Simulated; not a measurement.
# B3BiO6, PBE: a self-consistent calculation at fixed positions

Program: an electronic-structure code (development build), plane waves with its own PAW datasets. The cell is strained, with displaced atoms. It was generated, and needn't be a real material. It carries a charge of -2 e.

## Input

Lengths are in Å, energies in eV and positions fractional. Keys for the starting density, mixing and convergence are left out.

```yaml
crystal:
  lattice:
    - [3.530293, 2.480132, -0.006134]
    - [3.531649, -2.482066, -0.00277]
    - [1.746851, 0.003748, -6.2361]
  atoms:
    - { symbol: B, position: [0.709314, 0.285021, 0.505562] }
    - { symbol: B, position: [0.309229, 0.195413, 0.307246] }
    - { symbol: B, position: [0.810005, 0.693241, 0.692232] }
    - { symbol: Bi, position: [0.999955, 0.997473, 0.999704] }
    - { symbol: O, position: [0.399395, 0.308318, 0.446855] }
    - { symbol: O, position: [0.696251, 0.595856, 0.551052] }
    - { symbol: O, position: [0.50221, 0.081296, 0.125285] }
    - { symbol: O, position: [0.918759, 0.50219, 0.875333] }
    - { symbol: O, position: [0.797005, 0.025383, 0.677721] }
    - { symbol: O, position: [0.977955, 0.2041, 0.319094] }
kpoints:
  mp_grid: { grid: [5, 5, 3], shift: [0.5, 0.0, 0.5] }
magnetization:
  spin_polarized: false
scf:
  occupations: { method: fermi_dirac }
  lower_state_search: "off"
hamiltonian:
  pseudopotentials: { kind: paw }
  xc: pbe
total_charge: -2
basis:
  ecutwfc: 420
```

## Result

- Free energy: -16253.8982 eV per cell, -1625.3898 eV per atom (its zero depends on the PAW datasets)
- Energy extrapolated to zero smearing: -16253.8474 eV per cell
- Valence electrons: 62
- k-points at the start of the run: 38
- Spin: not polarised

Electrons near each atom are the smooth valence density's integral over a sphere (radii in Å: B 1.15, Bi 1.40, O 0.95). The spheres may overlap, only waves up to 11 Å⁻¹ are summed, and the values aren't ionic charges.

| Atom | Electrons |
|---|---|
| B 1 | 5.59 |
| B 2 | 5.72 |
| B 3 | 5.60 |
| Bi 4 | 13.22 |
| O 5 | 6.14 |
| O 6 | 6.13 |
| O 7 | 5.97 |
| O 8 | 5.97 |
| O 9 | 6.11 |
| O 10 | 6.06 |

Long-wave Fourier components of the smooth valence density, as the integral over the cell of the density times exp(-iG·r), in electrons:

| h k l | d, Å | Re | Im |
|---|---|---|---|
| 0 0 1 | 6.234 | 1.13 | -0.05 |
| 0 1 0 | 4.010 | 9.59 | -11.4 |
| 1 0 0 | 4.006 | 9.86 | 11.4 |
| 1 0 1 | 3.647 | 1.62 | 1.30 |
| 0 1 1 | 3.646 | 1.78 | -0.90 |
| 1 1 0 | 3.399 | 0.60 | 0.31 |
| 1 1 1 | 3.396 | 1.94 | 0.26 |
| 0 1 -1 | 3.152 | 20.2 | 8.35 |
| 1 0 -1 | 3.148 | 20.1 | -8.21 |
| 0 0 2 | 3.117 | 8.77 | -0.08 |
| 1 1 -1 | 2.693 | 3.17 | -0.01 |
| 1 1 2 | 2.689 | 10.5 | -0.07 |
| 1 0 2 | 2.678 | 5.37 | 7.70 |
| 0 1 2 | 2.675 | 4.84 | -7.55 |

This state isn't known to be the ground state.
